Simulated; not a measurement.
# Cu2Te4Ga2, PBE: a self-consistent calculation at fixed positions

Program: an electronic-structure code (development build), plane waves with its own PAW datasets. The cell matches entry 1542204 of the Crystallography Open Database, at 1.046 times its volume per atom.

## Input

Lengths are in Å, energies in eV and positions fractional. Keys for the starting density, mixing and convergence are left out.

```yaml
crystal:
  lattice:
    - [0.0, 6.084812, 0.0]
    - [6.084812, 0.0, 0.0]
    - [3.042406, 3.042406, -6.045221]
  atoms:
    - { symbol: Cu, position: [0.0, 0.0, 0.0] }
    - { symbol: Cu, position: [0.75, 0.25, 0.5] }
    - { symbol: Te, position: [0.375, 0.375, 0.75] }
    - { symbol: Te, position: [0.625, 0.125, 0.25] }
    - { symbol: Te, position: [0.875, 0.875, 0.75] }
    - { symbol: Te, position: [0.125, 0.625, 0.25] }
    - { symbol: Ga, position: [0.5, 0.5, 0.0] }
    - { symbol: Ga, position: [0.25, 0.75, 0.5] }
kpoints:
  mp_grid: { grid: [4, 4, 3], shift: [0.5, 0.5, 0.5] }
magnetization:
  spin_polarized: false
scf:
  occupations: { method: fermi_dirac }
  lower_state_search: "off"
hamiltonian:
  pseudopotentials: { kind: paw }
  xc: pbe
basis:
  ecutwfc: 420
```

## Result

- Free energy: -48738.3653 eV per cell, -6092.2957 eV per atom (its zero depends on the PAW datasets)
- Energy extrapolated to zero smearing: -48738.3645 eV per cell
- Valence electrons: 128
- k-points at the start of the run: 16
- Spin: not polarised

Electrons near each atom are the smooth valence density's integral over a sphere (radii in Å: Cu 1.40, Te 1.40, Ga 1.40). The spheres may overlap, only waves up to 11 Å⁻¹ are summed, and the values aren't ionic charges.

| Atom | Electrons |
|---|---|
| Cu 1 | 18.45 |
| Cu 2 | 18.45 |
| Te 3 | 14.23 |
| Te 4 | 14.23 |
| Te 5 | 14.23 |
| Te 6 | 14.23 |
| Ga 7 | 12.03 |
| Ga 8 | 12.03 |

Long-wave Fourier components of the smooth valence density, as its integral over the cell times exp(-iG·r), in electrons:

| h k l | d, Å | Re | Im |
|---|---|---|---|
| 0 1 0 | 5.435 | 6.05 | -6.05 |
| 0 1 1 | 5.435 | 6.05 | 6.05 |
| 1 0 0 | 5.435 | 6.05 | 6.05 |
| 1 0 1 | 5.435 | 6.05 | -6.05 |
| 1 1 0 | 3.505 | 50.6 | 42.4 |
| 1 -1 1 | 3.505 | 50.6 | 42.4 |
| 1 -1 -1 | 3.505 | 50.6 | -42.4 |
| 1 1 2 | 3.505 | 50.6 | -42.4 |
| 0 1 -1 | 3.360 | 5.76 | 5.76 |
| 1 0 -1 | 3.360 | 5.76 | -5.76 |
| 0 1 2 | 3.360 | 5.76 | -5.76 |
| 1 0 2 | 3.360 | 5.76 | 5.76 |
| 0 2 1 | 3.042 | 9.54 | 0.00 |
| 2 0 1 | 3.042 | 9.54 | 0.00 |

This state isn't known to be the ground state.
